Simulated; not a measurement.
# Er3Ge2NiAl3, PBE: a self-consistent calculation at fixed positions

Program: an electronic-structure code (development build), plane waves with its own PAW datasets. The cell is strained, with displaced atoms. It was generated, and needn't be a real material.

## Input

Lengths are in Å, energies in eV and positions fractional. Keys for the starting density, mixing and convergence are left out.

```yaml
crystal:
  lattice:
    - [6.936279, 0.05363, 0.024142]
    - [-3.421695, 5.857605, -0.049143]
    - [0.014649, -0.025974, 4.033766]
  atoms:
    - { symbol: Er, position: [0.003578, 0.377619, 0.545342] }
    - { symbol: Er, position: [0.416944, 0.018635, 0.500622] }
    - { symbol: Er, position: [0.5797, 0.603874, 0.558036] }
    - { symbol: Ge, position: [0.68269, 0.36296, 0.96123] }
    - { symbol: Ge, position: [0.319576, 0.668584, 0.037263] }
    - { symbol: Ni, position: [0.992935, 0.014968, 0.542946] }
    - { symbol: Al, position: [0.755715, 0.994399, 0.02779] }
    - { symbol: Al, position: [0.221194, 0.211821, 0.012315] }
    - { symbol: Al, position: [0.006845, 0.765889, 0.989986] }
kpoints:
  mp_grid: { grid: [3, 3, 5], shift: [0.0, 0.0, 0.5] }
magnetization:
  spin_polarized: false
scf:
  occupations: { method: fermi_dirac }
  lower_state_search: "off"
hamiltonian:
  pseudopotentials: { kind: paw }
  xc: pbe
basis:
  ecutwfc: 420
```

## Result

- Free energy: -52305.3074 eV per cell, -5811.7008 eV per atom (its zero depends on the PAW datasets)
- Energy extrapolated to zero smearing: -52304.4901 eV per cell
- Valence electrons: 121
- k-points at the start of the run: 23
- Spin: not polarised

Electrons near each atom are the smooth valence density's integral over a sphere (radii in Å: Er 1.40, Ge 1.40, Ni 1.38, Al 1.40). The spheres may overlap, only waves up to 11 Å⁻¹ are summed, and the values aren't ionic charges.

| Atom | Electrons |
|---|---|
| Er 1 | 20.24 |
| Er 2 | 20.11 |
| Er 3 | 20.16 |
| Ge 4 | 13.20 |
| Ge 5 | 13.20 |
| Ni 6 | 17.94 |
| Al 7 | 2.24 |
| Al 8 | 2.25 |
| Al 9 | 2.25 |

Long-wave Fourier components of the smooth valence density, as its integral over the cell times exp(-iG·r), in electrons:

| h k l | d, Å | Re | Im |
|---|---|---|---|
| 1 0 0 | 6.016 | -5.78 | -0.04 |
| 1 -1 0 | 5.934 | -3.87 | 6.19 |
| 0 1 0 | 5.883 | -5.09 | -3.99 |
| 0 0 1 | 4.033 | -38.9 | 15.0 |
| 2 -1 0 | 3.468 | 15.0 | 34.3 |
| 1 1 0 | 3.437 | 14.7 | -33.0 |
| 1 -2 0 | 3.391 | 11.9 | -29.0 |
| 1 -1 1 | 3.356 | -14.4 | 0.03 |
| 1 0 -1 | 3.351 | -2.82 | -2.81 |
| 1 0 1 | 3.350 | -17.0 | 3.82 |
| 0 1 -1 | 3.347 | -21.3 | 10.2 |
| 1 -1 -1 | 3.316 | -14.2 | -12.8 |
| 0 1 1 | 3.307 | -13.4 | 1.57 |
| 2 0 0 | 3.008 | 30.0 | 0.85 |

This state isn't known to be the ground state.
